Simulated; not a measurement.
# P8Sr6, PBE: a self-consistent calculation at fixed positions

Program: an electronic-structure code (development build), plane waves with its own PAW datasets. The cell is a known structure type with other elements put in, then strained and with its atoms displaced. It was generated, and needn't be a real material.

## Input

Lengths are in Å, energies in eV and positions fractional. Keys for the starting density, mixing and convergence are left out.

```yaml
crystal:
  lattice:
    - [-7.30254, 0.045666, 2.933762]
    - [-0.02833, 0.052541, 5.797101]
    - [-0.037547, 8.816423, 2.977274]
  atoms:
    - { symbol: P, position: [0.841285, 0.783533, 0.000538] }
    - { symbol: P, position: [0.179834, 0.777049, 0.995765] }
    - { symbol: P, position: [0.686131, 0.925112, 0.481351] }
    - { symbol: P, position: [0.346237, 0.084222, 0.509119] }
    - { symbol: P, position: [0.310974, 0.411681, 0.846238] }
    - { symbol: P, position: [0.696366, 0.525642, 0.164232] }
    - { symbol: P, position: [0.138867, 0.966619, 0.373151] }
    - { symbol: P, position: [0.833565, 0.492476, 0.667496] }
    - { symbol: Sr, position: [0.011261, 0.238029, 0.983551] }
    - { symbol: Sr, position: [0.50677, 0.484216, 0.467941] }
    - { symbol: Sr, position: [0.487972, 0.189389, 0.162452] }
    - { symbol: Sr, position: [0.512618, 0.792523, 0.837972] }
    - { symbol: Sr, position: [0.99783, 0.863968, 0.672361] }
    - { symbol: Sr, position: [0.035977, 0.56594, 0.340764] }
kpoints:
  mp_grid: { grid: [3, 4, 2], shift: [0.5, 0.0, 0.5] }
magnetization:
  spin_polarized: false
scf:
  occupations: { method: fermi_dirac }
  lower_state_search: "off"
hamiltonian:
  pseudopotentials: { kind: paw }
  xc: pbe
basis:
  ecutwfc: 420
```

## Result

- Free energy: -27320.5253 eV per cell, -1951.4661 eV per atom (its zero depends on the PAW datasets)
- Energy extrapolated to zero smearing: -27320.4999 eV per cell
- Valence electrons: 100
- k-points at the start of the run: 12
- Spin: not polarised

Electrons near each atom are the smooth valence density's integral over a sphere (radii in Å: P 1.39, Sr 1.40). The spheres may overlap, only waves up to 11 Å⁻¹ are summed, and the values aren't ionic charges.

| Atom | Electrons |
|---|---|
| P 1 | 4.43 |
| P 2 | 4.42 |
| P 3 | 4.39 |
| P 4 | 4.37 |
| P 5 | 4.32 |
| P 6 | 4.48 |
| P 7 | 4.37 |
| P 8 | 4.39 |
| Sr 9 | 8.23 |
| Sr 10 | 8.06 |
| Sr 11 | 8.03 |
| Sr 12 | 8.07 |
| Sr 13 | 8.13 |
| Sr 14 | 8.07 |

Long-wave Fourier components of the smooth valence density, as its integral over the cell times exp(-iG·r), in electrons:

| h k l | d, Å | Re | Im |
|---|---|---|---|
| 0 0 1 | 8.789 | 0.02 | -0.05 |
| 1 0 0 | 7.288 | 1.87 | -1.36 |
| 1 0 1 | 5.625 | 1.92 | 2.42 |
| 1 0 -1 | 5.596 | 3.19 | -3.04 |
| 1 1 1 | 5.193 | 2.97 | -2.87 |
| 0 1 1 | 5.155 | -8.33 | 0.58 |
| 1 1 0 | 5.138 | -3.28 | 1.44 |
| 0 1 0 | 5.113 | -3.15 | 6.77 |
| 0 0 2 | 4.394 | 8.30 | 5.73 |
| 1 1 2 | 4.010 | 9.75 | -7.06 |
| 0 1 2 | 3.987 | -3.82 | -10.1 |
| 1 1 -1 | 3.936 | -8.70 | -9.35 |
| 0 1 -1 | 3.929 | 11.3 | -8.59 |
| 1 0 2 | 3.772 | 8.49 | -1.53 |

This state isn't known to be the ground state.
